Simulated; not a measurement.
# Rh6CaAs3, r2SCAN: a self-consistent calculation at fixed positions

Program: an electronic-structure code (development build), plane waves with its own PAW datasets. The cell is a crystal's, with a point defect. It was generated, and needn't be a real material.

## Input

Lengths are in Å, energies in eV and positions fractional. Keys for the starting density, mixing and convergence are left out.

```yaml
crystal:
  lattice:
    - [7.327404, -0.007083, -0.029144]
    - [-3.669836, 6.306399, 0.013282]
    - [-0.015197, -0.000777, 3.820503]
  atoms:
    - { symbol: Rh, position: [0.540134, 0.472515, 0.988448] }
    - { symbol: Rh, position: [0.924375, 0.454606, 0.033451] }
    - { symbol: Rh, position: [0.54057, 0.082189, 0.983659] }
    - { symbol: Ca, position: [0.994158, 0.007244, 0.988763] }
    - { symbol: As, position: [0.802806, 0.168398, 0.506038] }
    - { symbol: As, position: [0.386082, 0.203768, 0.492881] }
    - { symbol: As, position: [0.320084, 0.649935, 0.98305] }
    - { symbol: Rh, position: [0.212246, 0.804028, 0.51849] }
    - { symbol: Rh, position: [0.598021, 0.788162, 0.49337] }
    - { symbol: Rh, position: [0.209269, 0.402786, 0.509802] }
kpoints:
  mp_grid: { grid: [3, 3, 5], shift: [0.0, 0.0, 0.0] }
magnetization:
  spin_polarized: false
scf:
  occupations: { method: fermi_dirac }
  lower_state_search: "off"
hamiltonian:
  pseudopotentials: { kind: paw }
  xc: r2scan
basis:
  ecutwfc: 500
```

## Result

- Free energy: -54910.6433 eV per cell, -5491.0643 eV per atom (its zero depends on the PAW datasets)
- Energy extrapolated to zero smearing: -54910.5009 eV per cell
- Valence electrons: 157
- k-points at the start of the run: 23
- Spin: not polarised

Electrons near each atom are the smooth valence density's integral over a sphere (radii in Å: Rh 1.40, Ca 1.40, As 1.40). The spheres may overlap, only waves up to 11 Å⁻¹ are summed, and the values aren't ionic charges.

| Atom | Electrons |
|---|---|
| Rh 1 | 16.21 |
| Rh 2 | 16.13 |
| Rh 3 | 16.33 |
| Ca 4 | 8.44 |
| As 5 | 14.39 |
| As 6 | 14.38 |
| As 7 | 14.59 |
| Rh 8 | 16.26 |
| Rh 9 | 16.31 |
| Rh 10 | 16.50 |

Long-wave Fourier components of the smooth valence density, as its integral over the cell times exp(-iG·r), in electrons:

| h k l | d, Å | Re | Im |
|---|---|---|---|
| 1 -1 0 | 6.340 | -19.1 | 17.3 |
| 1 0 0 | 6.330 | -24.0 | -14.0 |
| 0 1 0 | 6.303 | -9.19 | -8.13 |
| 0 0 1 | 3.820 | -5.29 | 2.96 |
| 2 -1 0 | 3.664 | -17.0 | 2.54 |
| 1 -2 0 | 3.648 | 3.16 | -5.44 |
| 1 1 0 | 3.642 | 6.98 | 7.75 |
| 1 -1 -1 | 3.282 | -5.71 | -13.9 |
| 1 0 -1 | 3.281 | -5.59 | 16.8 |
| 0 1 -1 | 3.268 | -16.4 | -0.67 |
| 0 1 1 | 3.267 | -19.0 | 3.53 |
| 1 -1 1 | 3.263 | -7.76 | -13.1 |
| 1 0 1 | 3.261 | 0.80 | 11.2 |
| 2 -2 0 | 3.170 | 7.43 | 0.68 |

This state isn't known to be the ground state.
